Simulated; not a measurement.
# O8As2B2, r2SCAN: a self-consistent calculation at fixed positions

Program: an electronic-structure code (development build), plane waves with its own PAW datasets. The cell is a slab in vacuum. It was generated, and needn't be a real material.

## Input

Lengths are in Å, energies in eV and positions fractional. Keys for the starting density, mixing and convergence are left out.

```yaml
crystal:
  lattice:
    - [4.630234, 0.0, 0.0]
    - [2.11954, -3.955727, 0.0]
    - [0.0, 0.0, 23.08238841]
  atoms:
    - { symbol: O, position: [0.083037, 0.207924, 0.36824612] }
    - { symbol: O, position: [0.681861, 0.89308, 0.53199422] }
    - { symbol: O, position: [0.766329, 0.956896, 0.41807435] }
    - { symbol: O, position: [0.384421, 0.698201, 0.57288123] }
    - { symbol: O, position: [0.345839, 0.816568, 0.43163624] }
    - { symbol: O, position: [0.937465, 0.468137, 0.59895209] }
    - { symbol: O, position: [0.95152, 0.372204, 0.46228978] }
    - { symbol: O, position: [0.58013, 0.031339, 0.63175388] }
    - { symbol: As, position: [0.710276, 0.768309, 0.46742646] }
    - { symbol: As, position: [0.248586, 0.462318, 0.62482351] }
    - { symbol: B, position: [0.030992, 0.086773, 0.41961795] }
    - { symbol: B, position: [0.586347, 0.812037, 0.58200353] }
kpoints:
  mp_grid: { grid: [5, 5, 1], shift: [0.5, 0.5, 0.0] }
magnetization:
  spin_polarized: false
scf:
  occupations: { method: cold, width: 0.0213 }
  lower_state_search: "off"
hamiltonian:
  pseudopotentials: { kind: paw }
  xc: r2scan
efield:
  axis: 3
  dipole_correction: true
basis:
  ecutwfc: 500
```

## Result

- Free energy: -14582.8485 eV per cell, -1215.2374 eV per atom (its zero depends on the PAW datasets)
- Energy extrapolated to zero smearing: -14582.8485 eV per cell
- Valence electrons: 84
- k-points at the start of the run: 13
- Spin: not polarised

Electrons near each atom are the smooth valence density's integral over a sphere (radii in Å: O 0.95, As 1.40, B 1.15). The spheres may overlap, only waves up to 11 Å⁻¹ are summed, and the values aren't ionic charges.

| Atom | Electrons |
|---|---|
| O 1 | 5.57 |
| O 2 | 6.19 |
| O 3 | 6.10 |
| O 4 | 5.99 |
| O 5 | 5.86 |
| O 6 | 5.99 |
| O 7 | 6.02 |
| O 8 | 5.80 |
| As 9 | 18.07 |
| As 10 | 15.68 |
| B 11 | 5.09 |
| B 12 | 5.74 |

Long-wave Fourier components of the smooth valence density, as the integral over the cell of the density times exp(-iG·r), in electrons:

| h k l | d, Å | Re | Im |
|---|---|---|---|
| 0 0 1 | 23.082 | -70.7 | 7.93 |
| 0 0 2 | 11.541 | 38.0 | -9.09 |
| 0 0 3 | 7.694 | -2.77 | 1.36 |
| 0 0 4 | 5.771 | -19.4 | 11.5 |
| 0 0 5 | 4.617 | 22.6 | -22.4 |
| 1 0 0 | 4.081 | -1.31 | 5.66 |
| 1 0 1 | 4.019 | 8.20 | -15.2 |
| 1 0 -1 | 4.019 | -4.92 | -1.32 |
| 0 1 0 | 3.956 | -0.61 | 12.6 |
| 1 1 0 | 3.909 | -23.8 | -1.00 |
| 0 1 1 | 3.899 | -0.89 | -24.9 |
| 0 1 -1 | 3.899 | -0.22 | -3.13 |
| 1 1 1 | 3.854 | 8.56 | -1.44 |
| 1 1 -1 | 3.854 | 32.7 | 7.06 |

This state isn't known to be the ground state.
